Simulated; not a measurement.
# N2Ti2I2Tl2Sb2, r2SCAN: a self-consistent calculation at fixed positions

Program: an electronic-structure code (development build), plane waves with its own PAW datasets. The cell is a stack of two films. It was generated, and needn't be a real material.

## Input

Lengths are in Å, energies in eV and positions fractional. Keys for the starting density, mixing and convergence are left out.

```yaml
crystal:
  lattice:
    - [3.692467, 0.004535, -0.003158]
    - [-0.004797, -3.897045, -0.020378]
    - [-0.014654, 0.08941, 17.359441]
  atoms:
    - { symbol: "N", position: [0.982588, 0.461715, 0.390706] }
    - { symbol: "N", position: [0.44938, 0.998879, 0.421268] }
    - { symbol: Ti, position: [0.473346, 0.464309, 0.448692], spin: 1.0 }
    - { symbol: Ti, position: [0.990833, 0.01782, 0.364548], spin: 1.0 }
    - { symbol: I, position: [0.981359, 0.502447, 0.05956] }
    - { symbol: I, position: [0.481722, 0.98015, 0.23574] }
    - { symbol: Tl, position: [0.449474, 0.124469, 0.600177] }
    - { symbol: Tl, position: [0.429618, 0.193286, 0.817773] }
    - { symbol: Sb, position: [0.938945, 0.696837, 0.70573] }
    - { symbol: Sb, position: [0.007981, 0.673723, 0.939303] }
kpoints:
  mp_grid: { grid: [5, 5, 1], shift: [0.5, 0.5, 0.5] }
magnetization:
  spin_polarized: true
scf:
  occupations: { method: fermi_dirac }
hamiltonian:
  pseudopotentials: { kind: paw }
  xc: r2scan
basis:
  ecutwfc: 500
```

## Result

- Free energy: -56752.6988 eV per cell, -5675.2699 eV per atom (its zero depends on the PAW datasets)
- Energy extrapolated to zero smearing: -56752.6303 eV per cell
- Valence electrons: 124
- k-points at the start of the run: 13
- Spin: collinear
- Total spin moment of the cell: about 0.3 μB

Electrons near each atom are the smooth valence density's integral over a sphere (radii in Å: N 1.02, Ti 1.40, I 1.40, Tl 1.40, Sb 1.40). The spheres may overlap, only waves up to 11 Å⁻¹ are summed, and the values aren't ionic charges. The spin moments are the program's own, from other spheres that don't overlap.

| Atom | Electrons | Spin moment, μB |
|---|---|---|
| N 1 | 5.04 | -0.01 |
| N 2 | 5.02 | -0.02 |
| Ti 3 | 11.32 | 0.16 |
| Ti 4 | 11.56 | 0.02 |
| I 5 | 15.43 | 0.00 |
| I 6 | 15.14 | 0.00 |
| Tl 7 | 11.28 | 0.01 |
| Tl 8 | 11.26 | 0.00 |
| Sb 9 | 13.01 | -0.01 |
| Sb 10 | 13.44 | 0.00 |

Long-wave Fourier components of the smooth valence density, as its integral over the cell times exp(-iG·r), in electrons:

| h k l | d, Å | Re | Im |
|---|---|---|---|
| 0 0 1 | 17.359 | -5.48 | -2.12 |
| 0 0 2 | 8.679 | 0.95 | 12.7 |
| 0 0 3 | 5.786 | 14.6 | -11.4 |
| 0 0 4 | 4.340 | -2.12 | 10.3 |
| 0 1 0 | 3.897 | 1.04 | 3.01 |
| 0 1 -1 | 3.811 | -13.1 | 20.5 |
| 0 1 1 | 3.794 | -18.1 | 1.57 |
| 1 0 0 | 3.692 | 4.48 | -4.58 |
| 1 0 -1 | 3.613 | 22.3 | -2.60 |
| 1 0 1 | 3.610 | 22.3 | 6.64 |
| 0 1 -2 | 3.569 | -28.8 | -5.01 |
| 0 1 2 | 3.541 | -23.7 | 2.50 |
| 0 0 5 | 3.472 | 13.9 | -16.4 |
| 1 0 -2 | 3.400 | 8.22 | -3.46 |

This state isn't known to be the ground state.
